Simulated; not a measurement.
# CdPdGe4Ca2Be4, PBE: a self-consistent calculation at fixed positions

Program: an electronic-structure code (development build), plane waves with its own PAW datasets. The cell is a stack of two films. It was generated, and needn't be a real material.

## Input

Lengths are in Å, energies in eV and positions fractional. Keys for the starting density, mixing and convergence are left out.

```yaml
crystal:
  lattice:
    - [3.584327, -0.039222, 0.077578]
    - [-0.042581, 3.571212, -0.071168]
    - [0.328123, -0.277274, 15.01378]
  atoms:
    - { symbol: Cd, position: [0.95028, 0.237149, 0.034127] }
    - { symbol: Pd, position: [0.455887, 0.725017, 0.123709] }
    - { symbol: Ge, position: [0.348321, 0.224313, 0.352676] }
    - { symbol: Ge, position: [0.838263, 0.725965, 0.552734] }
    - { symbol: Ca, position: [0.397475, 0.228425, 0.646926] }
    - { symbol: Ca, position: [0.840439, 0.6995, 0.260582] }
    - { symbol: Be, position: [0.335699, 0.167661, 0.934792] }
    - { symbol: Be, position: [0.838489, 0.719475, 0.766979] }
    - { symbol: Ge, position: [0.829589, 0.189135, 0.856208] }
    - { symbol: Ge, position: [0.382291, 0.698104, 0.847936] }
    - { symbol: Be, position: [0.846707, 0.201485, 0.455147] }
    - { symbol: Be, position: [0.323677, 0.74084, 0.444863] }
kpoints:
  mp_grid: { grid: [5, 5, 2], shift: [0.5, 0.0, 0.5] }
magnetization:
  spin_polarized: true
scf:
  occupations: { method: fermi_dirac }
hamiltonian:
  pseudopotentials: { kind: paw }
  xc: pbe
basis:
  ecutwfc: 420
```

## Result

- Free energy: -36408.8348 eV per cell, -3034.0696 eV per atom (its zero depends on the PAW datasets)
- Energy extrapolated to zero smearing: -36408.7595 eV per cell
- Valence electrons: 122
- k-points at the start of the run: 25
- Spin: collinear, with every site's spin moment under 0.01 μB

Electrons near each atom are the smooth valence density's integral over a sphere (radii in Å: Cd 1.40, Pd 1.40, Ge 1.40, Ca 1.40, Be 1.31). The spheres may overlap, only waves up to 11 Å⁻¹ are summed, and the values aren't ionic charges.

| Atom | Electrons |
|---|---|
| Cd 1 | 18.95 |
| Pd 2 | 17.21 |
| Ge 3 | 13.24 |
| Ge 4 | 13.17 |
| Ca 5 | 8.60 |
| Ca 6 | 8.66 |
| Be 7 | 2.94 |
| Be 8 | 2.44 |
| Ge 9 | 13.65 |
| Ge 10 | 13.64 |
| Be 11 | 2.05 |
| Be 12 | 2.07 |

Long-wave Fourier components of the smooth valence density, as its integral over the cell times exp(-iG·r), in electrons:

| h k l | d, Å | Re | Im |
|---|---|---|---|
| 0 0 1 | 14.995 | 18.8 | -1.55 |
| 0 0 2 | 7.497 | 7.47 | 1.16 |
| 0 0 3 | 4.998 | -7.39 | 1.11 |
| 0 0 4 | 3.749 | -26.1 | -36.1 |
| 1 0 0 | 3.581 | -3.45 | 4.96 |
| 0 1 0 | 3.569 | -0.82 | -1.71 |
| 1 0 1 | 3.517 | -0.75 | 4.50 |
| 0 1 -1 | 3.502 | -3.76 | -8.56 |
| 1 0 -1 | 3.450 | 9.13 | -1.43 |
| 0 1 1 | 3.443 | 4.59 | -4.01 |
| 1 0 2 | 3.287 | 22.9 | 8.03 |
| 0 1 -2 | 3.270 | -14.3 | -12.2 |
| 1 0 -2 | 3.179 | 10.9 | 8.14 |
| 0 1 2 | 3.176 | 17.5 | -4.14 |

This state isn't known to be the ground state.
